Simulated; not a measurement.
# O8H2La2, PBE with spin-orbit coupling: a self-consistent calculation at fixed positions

Program: an electronic-structure code (development build), plane waves with its own PAW datasets. The cell is a known structure type with other elements put in, at an estimated volume. It was generated, and needn't be a real material.

## Input

Lengths are in Å, energies in eV and positions fractional. Keys for the starting density, mixing and convergence are left out.

```yaml
crystal:
  lattice:
    - [-3.413953, 3.413953, 3.044449]
    - [3.413953, -3.413953, 3.044449]
    - [3.413953, 3.413953, -3.044449]
  atoms:
    - { symbol: O, position: [0.508, 0.327, 0.181] }
    - { symbol: O, position: [0.077, 0.396, 0.319] }
    - { symbol: O, position: [0.146, 0.327, 0.819] }
    - { symbol: O, position: [0.077, 0.758, 0.681] }
    - { symbol: O, position: [0.242, 0.923, 0.319] }
    - { symbol: O, position: [0.673, 0.492, 0.819] }
    - { symbol: O, position: [0.604, 0.923, 0.681] }
    - { symbol: O, position: [0.673, 0.854, 0.181] }
    - { symbol: H, position: [0.5, 0.5, 0.0] }
    - { symbol: H, position: [0.25, 0.75, 0.5] }
    - { symbol: La, position: [0.0, 0.0, 0.0] }
    - { symbol: La, position: [0.75, 0.25, 0.5] }
kpoints:
  mp_grid: { grid: [4, 4, 4], shift: [0.5, 0.5, 0.5] }
magnetization:
  noncollinear: true
  spin_orbit: true
scf:
  occupations: { method: fermi_dirac, width: 0.1138 }
hamiltonian:
  pseudopotentials: { kind: paw_fr }
  xc: pbe
basis:
  ecutwfc: 420
```

## Result

- Free energy: -17067.4957 eV per cell, -1422.2913 eV per atom (its zero depends on the PAW datasets)
- Energy extrapolated to zero smearing: -17067.2071 eV per cell
- Valence electrons: 72
- k-points at the start of the run: 11
- Spin: spinor wavefunctions, with every site's spin moment under 0.01 μB

Electrons near each atom are the smooth valence density's integral over a sphere (radii in Å: O 0.95, H 0.66, La 1.40). The spheres may overlap, only waves up to 11 Å⁻¹ are summed, and the values aren't ionic charges.

| Atom | Electrons |
|---|---|
| O 1 | 5.44 |
| O 2 | 5.44 |
| O 3 | 5.44 |
| O 4 | 5.44 |
| O 5 | 5.44 |
| O 6 | 5.44 |
| O 7 | 5.44 |
| O 8 | 5.44 |
| H 9 | 0.43 |
| H 10 | 0.43 |
| La 11 | 8.62 |
| La 12 | 8.62 |

Long-wave Fourier components of the smooth valence density, as its integral over the cell times exp(-iG·r), in electrons:

| h k l | d, Å | Re | Im |
|---|---|---|---|
| 0 1 0 | 4.544 | 4.51 | -4.51 |
| 0 1 -1 | 4.544 | 4.51 | 4.51 |
| 1 0 0 | 4.544 | 4.51 | 4.51 |
| 1 0 -1 | 4.544 | 4.51 | -4.51 |
| 1 -1 1 | 3.414 | 17.4 | 0.00 |
| 1 -1 -1 | 3.414 | 17.4 | 0.00 |
| 2 -1 -1 | 2.729 | -3.82 | -3.82 |
| 0 1 1 | 2.729 | -3.82 | -3.82 |
| 0 1 -2 | 2.729 | -3.82 | 3.82 |
| 1 0 1 | 2.729 | -3.82 | 3.82 |
| 1 0 -2 | 2.729 | -3.82 | -3.82 |
| 1 -2 0 | 2.729 | -3.82 | 3.82 |
| 1 -2 1 | 2.729 | -3.82 | -3.82 |
| 2 -1 0 | 2.729 | -3.82 | 3.82 |

A later search on this cell and these settings reached a state 30 meV per atom lower, so the state above isn't the ground state.
